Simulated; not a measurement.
# Al2Se8Pt2, PBEsol: a self-consistent calculation at fixed positions

Program: an electronic-structure code (development build), plane waves with its own PAW datasets. The cell is a known structure type with other elements put in, at an estimated volume. It was generated, and needn't be a real material.

## Input

Lengths are in Å, energies in eV and positions fractional. Keys for the starting density, mixing and convergence are left out.

```yaml
crystal:
  lattice:
    - [5.952846, 0.0, 0.0]
    - [0.0, 6.016512, 0.0]
    - [0.0, 0.0, 9.603075]
  atoms:
    - { symbol: Al, position: [0.5, 0.0, 0.5] }
    - { symbol: Se, position: [0.2, 0.26, 0.125] }
    - { symbol: Se, position: [0.8, 0.74, 0.125] }
    - { symbol: Se, position: [0.2, 0.74, 0.875] }
    - { symbol: Se, position: [0.8, 0.26, 0.875] }
    - { symbol: Al, position: [0.0, 0.0, 0.0] }
    - { symbol: Se, position: [0.74, 0.8, 0.63] }
    - { symbol: Se, position: [0.26, 0.2, 0.63] }
    - { symbol: Se, position: [0.74, 0.2, 0.37] }
    - { symbol: Se, position: [0.26, 0.8, 0.37] }
    - { symbol: Pt, position: [0.0, 0.5, 0.0] }
    - { symbol: Pt, position: [0.0, 0.0, 0.5] }
kpoints:
  mp_grid: { grid: [3, 3, 2], shift: [0.5, 0.5, 0.5] }
magnetization:
  spin_polarized: false
scf:
  occupations: { method: fermi_dirac }
  lower_state_search: "off"
hamiltonian:
  pseudopotentials: { kind: paw }
  xc: pbesol
basis:
  ecutwfc: 420
```

## Result

- Free energy: -69209.2913 eV per cell, -5767.4409 eV per atom (its zero depends on the PAW datasets)
- Energy extrapolated to zero smearing: -69209.1529 eV per cell
- Valence electrons: 170
- k-points at the start of the run: 4
- Spin: not polarised

Electrons near each atom are the smooth valence density's integral over a sphere (radii in Å: Al 1.40, Se 1.40, Pt 1.40). The spheres may overlap, only waves up to 11 Å⁻¹ are summed, and the values aren't ionic charges.

| Atom | Electrons |
|---|---|
| Al 1 | 2.93 |
| Se 2 | 15.24 |
| Se 3 | 15.24 |
| Se 4 | 15.24 |
| Se 5 | 15.24 |
| Al 6 | 2.64 |
| Se 7 | 15.14 |
| Se 8 | 15.14 |
| Se 9 | 15.14 |
| Se 10 | 15.14 |
| Pt 11 | 17.67 |
| Pt 12 | 17.27 |

Long-wave Fourier components of the smooth valence density, as its integral over the cell times exp(-iG·r), in electrons:

| h k l | d, Å | Re | Im |
|---|---|---|---|
| 0 0 1 | 9.603 | 1.33 | 0.00 |
| 0 1 0 | 6.016 | 18.0 | 0.00 |
| 1 0 0 | 5.953 | 45.2 | 0.00 |
| 0 1 1 | 5.098 | -43.7 | 0.00 |
| 0 1 -1 | 5.098 | -43.7 | 0.00 |
| 1 0 1 | 5.060 | 17.6 | 0.00 |
| 1 0 -1 | 5.060 | 17.6 | 0.00 |
| 0 0 2 | 4.801 | 28.8 | 0.00 |
| 1 1 0 | 4.232 | -2.05 | 0.00 |
| 1 -1 0 | 4.232 | -2.05 | 0.00 |
| 1 1 1 | 3.872 | -23.8 | -1.04 |
| 1 1 -1 | 3.872 | -23.8 | 1.04 |
| 1 -1 1 | 3.872 | -23.8 | 1.04 |
| 1 -1 -1 | 3.872 | -23.8 | -1.04 |

This state isn't known to be the ground state.
